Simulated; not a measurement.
# Rb3F6Bi, a composed functional: a self-consistent calculation at fixed positions

Program: an electronic-structure code (development build), plane waves with its own PAW datasets. The cell is a known structure type with other elements put in, at an estimated volume. It was generated, and needn't be a real material.

## Input

Lengths are in Å, energies in eV and positions fractional. Keys for the starting density, mixing and convergence are left out.

```yaml
crystal:
  lattice:
    - [0.0, 6.613631, 0.0]
    - [6.613631, 0.0, 0.0]
    - [3.306815, 3.306815, -4.775386]
  atoms:
    - { symbol: Rb, position: [0.5, 0.5, 0.0] }
    - { symbol: F, position: [0.21, 0.21, 0.58] }
    - { symbol: F, position: [0.79, 0.79, 0.42] }
    - { symbol: Rb, position: [0.75, 0.25, 0.5] }
    - { symbol: Rb, position: [0.25, 0.75, 0.5] }
    - { symbol: F, position: [0.0, 0.29, 0.0] }
    - { symbol: F, position: [0.29, 0.0, 0.0] }
    - { symbol: F, position: [0.0, 0.71, 0.0] }
    - { symbol: F, position: [0.71, 0.0, 0.0] }
    - { symbol: Bi, position: [0.0, 0.0, 0.0] }
kpoints:
  mp_grid: { grid: [4, 4, 4], shift: [0.0, 0.0, 0.5] }
magnetization:
  spin_polarized: false
scf:
  occupations: { method: fermi_dirac }
  lower_state_search: "off"
hamiltonian:
  pseudopotentials: { kind: paw }
  xc: { exchange: { rpw86: 0.33, rpbe: 0.67 }, correlation: pbe }
basis:
  ecutwfc: 420
```

## Result

- Free energy: -27161.6088 eV per cell, -2716.1609 eV per atom (its zero depends on the PAW datasets)
- Energy extrapolated to zero smearing: -27161.6082 eV per cell
- Valence electrons: 84
- k-points at the start of the run: 11
- Spin: not polarised

Electrons near each atom are the smooth valence density's integral over a sphere (radii in Å: Rb 1.40, F 0.96, Bi 1.40). The spheres may overlap, only waves up to 11 Å⁻¹ are summed, and the values aren't ionic charges.

| Atom | Electrons |
|---|---|
| Rb 1 | 7.45 |
| F 2 | 6.77 |
| F 3 | 6.77 |
| Rb 4 | 7.47 |
| Rb 5 | 7.47 |
| F 6 | 6.83 |
| F 7 | 6.83 |
| F 8 | 6.83 |
| F 9 | 6.83 |
| Bi 10 | 14.06 |

Long-wave Fourier components of the smooth valence density, as its integral over the cell times exp(-iG·r), in electrons:

| h k l | d, Å | Re | Im |
|---|---|---|---|
| 0 1 0 | 5.437 | 18.3 | 0.00 |
| 1 0 0 | 5.437 | 18.3 | 0.00 |
| 0 1 1 | 5.437 | 18.3 | 0.00 |
| 1 0 1 | 5.437 | 18.3 | 0.00 |
| 0 0 1 | 4.775 | 19.4 | 0.00 |
| 1 -1 0 | 4.676 | 11.1 | 0.00 |
| 1 1 1 | 4.676 | 11.1 | 0.00 |
| 1 1 0 | 3.341 | 6.79 | 0.00 |
| 1 -1 1 | 3.341 | 6.79 | 0.00 |
| 1 -1 -1 | 3.341 | 6.79 | 0.00 |
| 1 1 2 | 3.341 | 6.79 | 0.00 |
| 0 2 1 | 3.307 | 35.9 | 0.00 |
| 2 0 1 | 3.307 | 35.9 | 0.00 |
| 0 1 2 | 2.869 | 4.33 | 0.00 |

This state isn't known to be the ground state.
